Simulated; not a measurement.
# RbTlGa2S4, PBE: a self-consistent calculation at fixed positions

Program: an electronic-structure code (development build), plane waves with its own PAW datasets. The cell is a crystal's, with a point defect. It was generated, and needn't be a real material.

## Input

Lengths are in Å, energies in eV and positions fractional. Keys for the starting density, mixing and convergence are left out.

```yaml
crystal:
  lattice:
    - [-0.067193, 0.095363, 6.373554]
    - [3.814235, -3.848921, 3.084778]
    - [4.097011, 4.064504, -3.169101]
  atoms:
    - { symbol: Rb, position: [0.244783, 0.020333, 0.986004] }
    - { symbol: Tl, position: [0.729583, 0.991749, 0.984322] }
    - { symbol: Ga, position: [0.774615, 0.489569, 0.531327] }
    - { symbol: Ga, position: [0.227939, 0.470101, 0.44661] }
    - { symbol: S, position: [0.648784, 0.481063, 0.790415] }
    - { symbol: S, position: [0.170524, 0.199717, 0.526063] }
    - { symbol: S, position: [0.306035, 0.524753, 0.209186] }
    - { symbol: S, position: [0.824583, 0.843005, 0.454275] }
kpoints:
  mp_grid: { grid: [4, 4, 3], shift: [0.0, 0.5, 0.0] }
magnetization:
  spin_polarized: false
scf:
  occupations: { method: fermi_dirac }
  lower_state_search: "off"
hamiltonian:
  pseudopotentials: { kind: paw }
  xc: pbe
basis:
  ecutwfc: 420
```

## Result

- Free energy: -25890.3717 eV per cell, -3236.2965 eV per atom (its zero depends on the PAW datasets)
- Energy extrapolated to zero smearing: -25890.3717 eV per cell
- Valence electrons: 72
- k-points at the start of the run: 24
- Spin: not polarised

Electrons near each atom are the smooth valence density's integral over a sphere (radii in Å: Rb 1.40, Tl 1.40, Ga 1.40, S 1.32). The spheres may overlap, only waves up to 11 Å⁻¹ are summed, and the values aren't ionic charges.

| Atom | Electrons |
|---|---|
| Rb 1 | 7.51 |
| Tl 2 | 11.17 |
| Ga 3 | 12.02 |
| Ga 4 | 12.61 |
| S 5 | 5.32 |
| S 6 | 5.46 |
| S 7 | 5.52 |
| S 8 | 5.21 |

Long-wave Fourier components of the smooth valence density, as its integral over the cell times exp(-iG·r), in electrons:

| h k l | d, Å | Re | Im |
|---|---|---|---|
| 0 0 1 | 5.781 | -11.5 | -0.47 |
| 0 1 0 | 5.473 | -10.6 | -3.48 |
| 1 0 0 | 5.059 | 2.10 | 2.90 |
| 1 0 -1 | 5.014 | 2.67 | 4.52 |
| 1 1 -1 | 4.910 | -5.42 | 2.08 |
| 1 1 0 | 4.906 | -6.93 | 4.18 |
| 0 1 -1 | 3.999 | 26.6 | 0.43 |
| 0 1 1 | 3.951 | 30.6 | 4.91 |
| 1 0 1 | 3.191 | -15.8 | 1.40 |
| 2 1 -1 | 3.185 | -18.5 | -1.05 |
| 1 0 -2 | 3.157 | 2.39 | 4.04 |
| 1 1 -2 | 3.142 | -1.47 | 2.48 |
| 1 1 1 | 3.139 | 15.8 | 4.58 |
| 1 -1 0 | 3.111 | 6.08 | 4.30 |

This state isn't known to be the ground state.
